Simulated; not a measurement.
# B2Pt6Na2, LDA with spin-orbit coupling: a self-consistent calculation at fixed positions

Program: an electronic-structure code (development build), plane waves with its own PAW datasets. The cell is strained, with displaced atoms. It was generated, and needn't be a real material.

## Input

Lengths are in Å, energies in eV and positions fractional. Keys for the starting density, mixing and convergence are left out.

```yaml
crystal:
  lattice:
    - [2.860397, 5.023169, 0.14221]
    - [-2.775306, 4.974042, 0.116247]
    - [0.025762, 0.148063, 5.499602]
  atoms:
    - { symbol: B, position: [0.286417, 0.345454, 0.489803] }
    - { symbol: B, position: [0.689287, 0.658682, 0.49195] }
    - { symbol: Pt, position: [0.458109, 0.507732, 0.218554] }
    - { symbol: Pt, position: [0.534237, 0.008217, 0.22229] }
    - { symbol: Pt, position: [0.988423, 0.519172, 0.250328] }
    - { symbol: Pt, position: [0.976792, 0.479778, 0.72879] }
    - { symbol: Pt, position: [0.49378, 0.972022, 0.763929] }
    - { symbol: Pt, position: [0.47885, 0.520342, 0.769979] }
    - { symbol: Na, position: [0.985153, 0.994251, 0.009826] }
    - { symbol: Na, position: [0.983023, 0.027787, 0.489548] }
kpoints:
  mp_grid: { grid: [4, 4, 4], shift: [0.0, 0.5, 0.0] }
magnetization:
  noncollinear: true
  spin_orbit: true
scf:
  occupations: { method: fermi_dirac }
hamiltonian:
  pseudopotentials: { kind: paw_fr }
  xc: lda
basis:
  ecutwfc: 420
```

## Result

- Free energy: -76903.7743 eV per cell, -7690.3774 eV per atom (its zero depends on the PAW datasets)
- Energy extrapolated to zero smearing: -76903.7151 eV per cell
- Valence electrons: 132
- k-points at the start of the run: 32
- Spin: spinor wavefunctions, with every site's spin moment under 0.01 μB

Electrons near each atom are the smooth valence density's integral over a sphere (radii in Å: B 1.15, Pt 1.40, Na 1.40). The spheres may overlap, only waves up to 11 Å⁻¹ are summed, and the values aren't ionic charges.

| Atom | Electrons |
|---|---|
| B 1 | 3.30 |
| B 2 | 3.47 |
| Pt 3 | 17.10 |
| Pt 4 | 17.10 |
| Pt 5 | 17.36 |
| Pt 6 | 17.34 |
| Pt 7 | 17.08 |
| Pt 8 | 17.05 |
| Na 9 | 8.46 |
| Na 10 | 8.37 |

Long-wave Fourier components of the smooth valence density, as its integral over the cell times exp(-iG·r), in electrons:

| h k l | d, Å | Re | Im |
|---|---|---|---|
| 0 0 1 | 5.494 | 2.21 | -1.06 |
| 1 1 0 | 4.993 | -15.7 | 1.00 |
| 1 0 0 | 4.943 | -14.5 | 1.46 |
| 0 1 0 | 4.872 | -16.2 | 3.27 |
| 1 1 1 | 3.796 | 17.7 | 2.89 |
| 1 0 1 | 3.738 | -7.21 | -2.67 |
| 0 1 1 | 3.679 | 2.18 | 1.32 |
| 1 0 -1 | 3.615 | -8.57 | 1.23 |
| 0 1 -1 | 3.613 | 3.79 | 2.85 |
| 1 1 -1 | 3.602 | -7.89 | 2.94 |
| 2 1 0 | 2.887 | -5.23 | -11.0 |
| 1 2 0 | 2.845 | -5.10 | 0.72 |
| 1 -1 0 | 2.817 | -6.05 | 8.98 |
| 0 0 2 | 2.747 | -42.1 | -5.26 |

This state isn't known to be the ground state.
